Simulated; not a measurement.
# Be2, a composed functional: a self-consistent calculation at fixed positions

Program: an electronic-structure code (development build), plane waves with its own PAW datasets. The cell matches entry 9012024 of the Crystallography Open Database, at 1.006 times its volume per atom.

## Input

Lengths are in Å, energies in eV and positions fractional. Keys for the starting density, mixing and convergence are left out.

```yaml
crystal:
  lattice:
    - [2.323699, 0.0, 0.0]
    - [-1.161849, 2.012386, 0.0]
    - [0.0, 0.0, 3.632602]
  atoms:
    - { symbol: Be, position: [0.33333, 0.66667, 0.25] }
    - { symbol: Be, position: [0.66666, 0.33333, 0.75] }
kpoints:
  mp_grid: { grid: [6, 6, 3], shift: [0, 0, 0] }
magnetization:
  spin_polarized: false
scf:
  occupations: { method: fermi_dirac }
hamiltonian:
  pseudopotentials: { kind: paw }
  xc:
    exchange: pbe
    correlation: pbe
    exx: { coeff: 0.372, omega: 0.224 }
basis:
  ecutwfc: 420
```

## Result

The hybrid ran on the mesh above. Its free energy and density were then corrected to a 9×9×5 mesh, by adding the change that a PBE run showed between the two meshes.

- Free energy: -185.7805 eV per cell, -92.8903 eV per atom (its zero depends on the PAW datasets)
- Valence electrons: 4
- k-points at the start of the run: 14
- Spin: not polarised

Electrons near each atom are the smooth valence density's integral over a sphere (radii in Å: Be 1.31). The spheres may overlap, only waves up to 11 Å⁻¹ are summed, and the values aren't ionic charges.

| Atom | Electrons |
|---|---|
| Be 1 | 2.23 |
| Be 2 | 2.23 |

Long-wave Fourier components of the smooth valence density, as its integral over the cell times exp(-iG·r), in electrons:

| h k l | d, Å | Re | Im |
|---|---|---|---|
| 0 1 0 | 2.012 | -0.09 | 0.00 |
| 1 0 0 | 2.012 | -0.09 | 0.00 |
| 1 -1 0 | 2.012 | -0.09 | 0.00 |
| 0 0 2 | 1.816 | 0.07 | 0.00 |
| 1 -1 1 | 1.760 | -0.10 | 0.00 |
| 1 -1 -1 | 1.760 | 0.10 | 0.00 |
| 0 1 1 | 1.760 | -0.10 | 0.00 |
| 0 1 -1 | 1.760 | 0.10 | 0.00 |
| 1 0 1 | 1.760 | 0.10 | 0.00 |
| 1 0 -1 | 1.760 | -0.10 | 0.00 |
| 0 1 2 | 1.348 | -0.04 | 0.00 |
| 0 1 -2 | 1.348 | -0.04 | 0.00 |
| 1 0 2 | 1.348 | -0.04 | 0.00 |
| 1 0 -2 | 1.348 | -0.04 | 0.00 |

This state isn't known to be the ground state.
